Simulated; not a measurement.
# TiCs2Cl6Be, a composed functional: a self-consistent calculation at fixed positions

Program: an electronic-structure code (development build), plane waves with its own PAW datasets. The cell is a crystal's, with a point defect. It was generated, and needn't be a real material.

## Input

Lengths are in Å, energies in eV and positions fractional. Keys for the starting density, mixing and convergence are left out.

```yaml
crystal:
  lattice:
    - [0.00952, 5.103627, 4.899365]
    - [5.039614, -0.002149, 4.911034]
    - [5.081929, 5.157612, -0.044465]
  atoms:
    - { symbol: Ti, position: [0.002735, 0.995349, 0.001756] }
    - { symbol: Cs, position: [0.248817, 0.253599, 0.258235] }
    - { symbol: Cs, position: [0.75009, 0.755139, 0.75377] }
    - { symbol: Cl, position: [0.783076, 0.230406, 0.22135] }
    - { symbol: Cl, position: [0.223875, 0.777422, 0.225137] }
    - { symbol: Cl, position: [0.217106, 0.776054, 0.777451] }
    - { symbol: Cl, position: [0.763127, 0.227448, 0.782245] }
    - { symbol: Cl, position: [0.229172, 0.234843, 0.76782] }
    - { symbol: Cl, position: [0.776531, 0.757078, 0.232536] }
    - { symbol: Be, position: [0.518535, 0.582468, 0.381228] }
kpoints:
  mp_grid: { grid: [3, 3, 3], shift: [0.0, 0.5, 0.0] }
magnetization:
  spin_polarized: false
scf:
  occupations: { method: fermi_dirac }
  lower_state_search: "off"
hamiltonian:
  pseudopotentials: { kind: paw }
  xc: { exchange: pbe, correlation: pbe }
basis:
  ecutwfc: 420
```

## Result

- Free energy: -20423.7486 eV per cell, -2042.3749 eV per atom (its zero depends on the PAW datasets)
- Energy extrapolated to zero smearing: -20423.6090 eV per cell
- Valence electrons: 74
- k-points at the start of the run: 14
- Spin: not polarised

Electrons near each atom are the smooth valence density's integral over a sphere (radii in Å: Ti 1.40, Cs 1.40, Cl 1.28, Be 1.31). The spheres may overlap, only waves up to 11 Å⁻¹ are summed, and the values aren't ionic charges.

| Atom | Electrons |
|---|---|
| Ti 1 | 11.46 |
| Cs 2 | 6.70 |
| Cs 3 | 6.70 |
| Cl 4 | 6.29 |
| Cl 5 | 6.31 |
| Cl 6 | 6.30 |
| Cl 7 | 6.27 |
| Cl 8 | 6.28 |
| Cl 9 | 6.33 |
| Be 10 | 1.31 |

Long-wave Fourier components of the smooth valence density, as its integral over the cell times exp(-iG·r), in electrons:

| h k l | d, Å | Re | Im |
|---|---|---|---|
| 0 0 1 | 5.869 | 14.5 | -0.80 |
| 0 1 0 | 5.805 | 13.4 | 0.69 |
| 1 1 1 | 5.800 | 13.2 | -0.14 |
| 1 0 0 | 5.787 | 14.5 | -0.04 |
| 1 0 1 | 5.131 | 10.5 | 0.43 |
| 0 1 1 | 5.056 | 10.7 | 1.20 |
| 1 1 0 | 4.927 | 10.2 | -0.25 |
| 1 1 2 | 3.620 | 8.84 | -0.04 |
| 1 -1 0 | 3.583 | 8.97 | -0.88 |
| 0 1 -1 | 3.574 | 8.38 | -0.72 |
| 1 0 -1 | 3.540 | 8.79 | 0.51 |
| 2 1 1 | 3.534 | 8.62 | -1.01 |
| 1 2 1 | 3.517 | 8.37 | -0.77 |
| 1 0 2 | 3.099 | 5.66 | -0.70 |

This state isn't known to be the ground state.
